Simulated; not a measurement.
# W2Te2Co2, r2SCAN: a self-consistent calculation at fixed positions

Program: an electronic-structure code (development build), plane waves with its own PAW datasets. The cell is a known structure type with other elements put in, at an estimated volume. It was generated, and needn't be a real material.

## Input

Lengths are in Å, energies in eV and positions fractional. Keys for the starting density, mixing and convergence are left out.

```yaml
crystal:
  lattice:
    - [5.273628, 0.0, 0.0]
    - [0.0, 5.081318, 0.0]
    - [0.0, 0.0, 8.89452]
  atoms:
    - { symbol: W, position: [0.0, 0.0, 0.5498] }
    - { symbol: W, position: [0.5, 0.5, 0.4502] }
    - { symbol: Te, position: [0.0, 0.0, 0.0127] }
    - { symbol: Te, position: [0.5, 0.5, 0.9873] }
    - { symbol: Co, position: [0.0, 0.5, 0.2725] }
    - { symbol: Co, position: [0.5, 0.0, 0.7275] }
kpoints:
  mp_grid: { grid: [4, 4, 2], shift: [0.5, 0.0, 0.0] }
magnetization:
  spin_polarized: false
scf:
  occupations: { method: fermi_dirac }
  lower_state_search: "off"
hamiltonian:
  pseudopotentials: { kind: paw }
  xc: r2scan
basis:
  ecutwfc: 500
```

## Result

- Free energy: -45025.7285 eV per cell, -7504.2881 eV per atom (its zero depends on the PAW datasets)
- Energy extrapolated to zero smearing: -45025.4864 eV per cell
- Valence electrons: 94
- k-points at the start of the run: 12
- Spin: not polarised

Electrons near each atom are the smooth valence density's integral over a sphere (radii in Å: W 1.40, Te 1.40, Co 1.39). The spheres may overlap, only waves up to 11 Å⁻¹ are summed, and the values aren't ionic charges.

| Atom | Electrons |
|---|---|
| W 1 | 11.61 |
| W 2 | 11.61 |
| Te 3 | 13.78 |
| Te 4 | 13.78 |
| Co 5 | 15.79 |
| Co 6 | 15.79 |

Long-wave Fourier components of the smooth valence density, as its integral over the cell times exp(-iG·r), in electrons:

| h k l | d, Å | Re | Im |
|---|---|---|---|
| 0 0 1 | 8.895 | 0.64 | 0.00 |
| 1 0 1 | 4.536 | 0.00 | -24.7 |
| 1 0 -1 | 4.536 | 0.00 | 24.7 |
| 0 0 2 | 4.447 | 12.3 | 0.00 |
| 0 1 1 | 4.412 | 0.00 | 32.9 |
| 0 1 -1 | 4.412 | 0.00 | -32.9 |
| 1 1 0 | 3.659 | 11.7 | 0.00 |
| 1 -1 0 | 3.659 | 11.7 | 0.00 |
| 1 0 2 | 3.400 | 0.00 | -5.04 |
| 1 0 -2 | 3.400 | 0.00 | 5.04 |
| 1 1 1 | 3.384 | 8.93 | 0.00 |
| 1 1 -1 | 3.384 | 8.93 | 0.00 |
| 1 -1 1 | 3.384 | 8.93 | 0.00 |
| 1 -1 -1 | 3.384 | 8.93 | 0.00 |

This state isn't known to be the ground state.
